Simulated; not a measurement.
# BaHBr, r2SCAN: a self-consistent calculation at fixed positions

Program: an electronic-structure code (development build), plane waves with its own PAW datasets. The system is an isolated atom, molecule or cluster in a periodic box.

## Input

Lengths are in Å, energies in eV and positions fractional. Keys for the starting density, mixing and convergence are left out.

```yaml
crystal:
  lattice:
    - [11.929514, 0.0, 0.0]
    - [0.0, 9.081356, 0.0]
    - [0.0, 0.0, 12.904959]
  atoms:
    - { symbol: Ba, position: [0.506295354, 0.50621392, 0.523155063] }
    - { symbol: H, position: [0.638730995, 0.525427287, 0.666038189] }
    - { symbol: Br, position: [0.361269005, 0.474572713, 0.333961811] }
kpoints:
  mp_grid: { grid: [1, 1, 1], shift: [0.0, 0.0, 0.0] }
magnetization:
  spin_polarized: false
scf:
  occupations: { method: gaussian, width: 0.0148 }
  lower_state_search: "off"
hamiltonian:
  pseudopotentials: { kind: paw }
  xc: r2scan
basis:
  ecutwfc: 500
```

## Result

- Free energy: -8774.4544 eV per cell, -2924.8181 eV per atom (its zero depends on the PAW datasets)
- Energy extrapolated to zero smearing: -8774.4544 eV per cell
- Valence electrons: 18
- k-points at the start of the run: 1
- Spin: not polarised

Electrons near each atom are the smooth valence density's integral over a sphere (radii in Å: Ba 1.40, H 0.66, Br 1.40). The spheres may overlap, only waves up to 11 Å⁻¹ are summed, and the values aren't ionic charges.

| Atom | Electrons |
|---|---|
| Ba 1 | 7.31 |
| H 2 | 0.61 |
| Br 3 | 6.09 |

Long-wave Fourier components of the smooth valence density, as its integral over the cell times exp(-iG·r), in electrons:

| h k l | d, Å | Re | Im |
|---|---|---|---|
| 0 0 1 | 12.905 | -12.6 | -3.70 |
| 1 0 0 | 11.930 | -13.8 | -3.96 |
| 0 1 0 | 9.081 | -16.1 | -0.54 |
| 1 0 1 | 8.760 | 4.83 | 3.65 |
| 1 0 -1 | 8.760 | 16.0 | -0.07 |
| 0 1 1 | 7.427 | 10.3 | 3.35 |
| 0 1 -1 | 7.427 | 12.5 | -3.10 |
| 1 1 0 | 7.226 | 11.5 | 3.70 |
| 1 -1 0 | 7.226 | 13.4 | 3.25 |
| 0 0 2 | 6.452 | 3.12 | 2.22 |
| 1 1 1 | 6.305 | -3.28 | -2.66 |
| 1 1 -1 | 6.305 | -14.6 | -0.42 |
| 1 -1 1 | 6.305 | -5.67 | -3.66 |
| 1 -1 -1 | 6.305 | -14.1 | 0.50 |

This state isn't known to be the ground state.
